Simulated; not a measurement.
# NiCs2, a composed functional: a self-consistent calculation at fixed positions

Program: an electronic-structure code (development build), plane waves with its own PAW datasets. The cell is a known structure type with other elements put in, at an estimated volume. It was generated, and needn't be a real material.

## Input

Lengths are in Å, energies in eV and positions fractional. Keys for the starting density, mixing and convergence are left out.

```yaml
crystal:
  lattice:
    - [3.91490269, 0.0, 0.0]
    - [-1.95745185, 3.39040771, 0.0]
    - [-1.95745185, 1.13013557, 7.57895707]
  atoms:
    - { symbol: Ni, position: [0.0, 0.0, 0.0], spin: 2.0 }
    - { symbol: Cs, position: [0.2516, 0.7484, 0.7548] }
    - { symbol: Cs, position: [0.4151, 0.5849, 0.2453] }
kpoints:
  mp_grid: { grid: [3, 3, 1], shift: [0, 0, 0] }
magnetization:
  spin_polarized: true
scf:
  occupations: { method: fermi_dirac }
hamiltonian:
  pseudopotentials: { kind: paw }
  xc: { preset: r2scan0, exx: 0.063 }
basis:
  ecutwfc: 500
```

## Result

The hybrid ran on the mesh above. Its free energy and density were then corrected to a 5×5×3 mesh, by adding the change that an r2SCAN run showed between the two meshes.

- Free energy: -17213.3530 eV per cell, -5737.7843 eV per atom (its zero depends on the PAW datasets)
- Valence electrons: 36
- k-points at the start of the run: 4
- Spin: collinear, with every site's spin moment under 0.01 μB

Electrons near each atom are the smooth valence density's integral over a sphere (radii in Å: Ni 1.38, Cs 1.40). The spheres may overlap, only waves up to 11 Å⁻¹ are summed, and the values aren't ionic charges.

| Atom | Electrons |
|---|---|
| Ni 1 | 17.55 |
| Cs 2 | 6.75 |
| Cs 3 | 6.75 |

Long-wave Fourier components of the smooth valence density, as its integral over the cell times exp(-iG·r), in electrons:

| h k l | d, Å | Re | Im |
|---|---|---|---|
| 0 0 1 | 7.579 | 17.8 | 0.00 |
| 0 0 2 | 3.789 | 6.52 | 0.01 |
| 0 1 0 | 3.353 | 11.3 | 5.44 |
| 1 0 0 | 3.353 | 11.3 | -5.44 |
| 1 -1 -1 | 3.353 | 11.3 | 5.45 |
| 0 1 1 | 3.249 | 12.5 | 3.01 |
| 1 0 -1 | 3.249 | 12.5 | -3.01 |
| 1 -1 0 | 3.249 | 12.5 | 3.01 |
| 0 1 -1 | 2.912 | 14.9 | -2.35 |
| 1 0 1 | 2.912 | 14.9 | 2.35 |
| 1 -1 -2 | 2.912 | 14.9 | -2.34 |
| 1 0 -2 | 2.718 | 15.0 | 3.50 |
| 0 1 2 | 2.718 | 15.0 | -3.50 |
| 1 -1 1 | 2.718 | 15.0 | -3.49 |

This state isn't known to be the ground state.
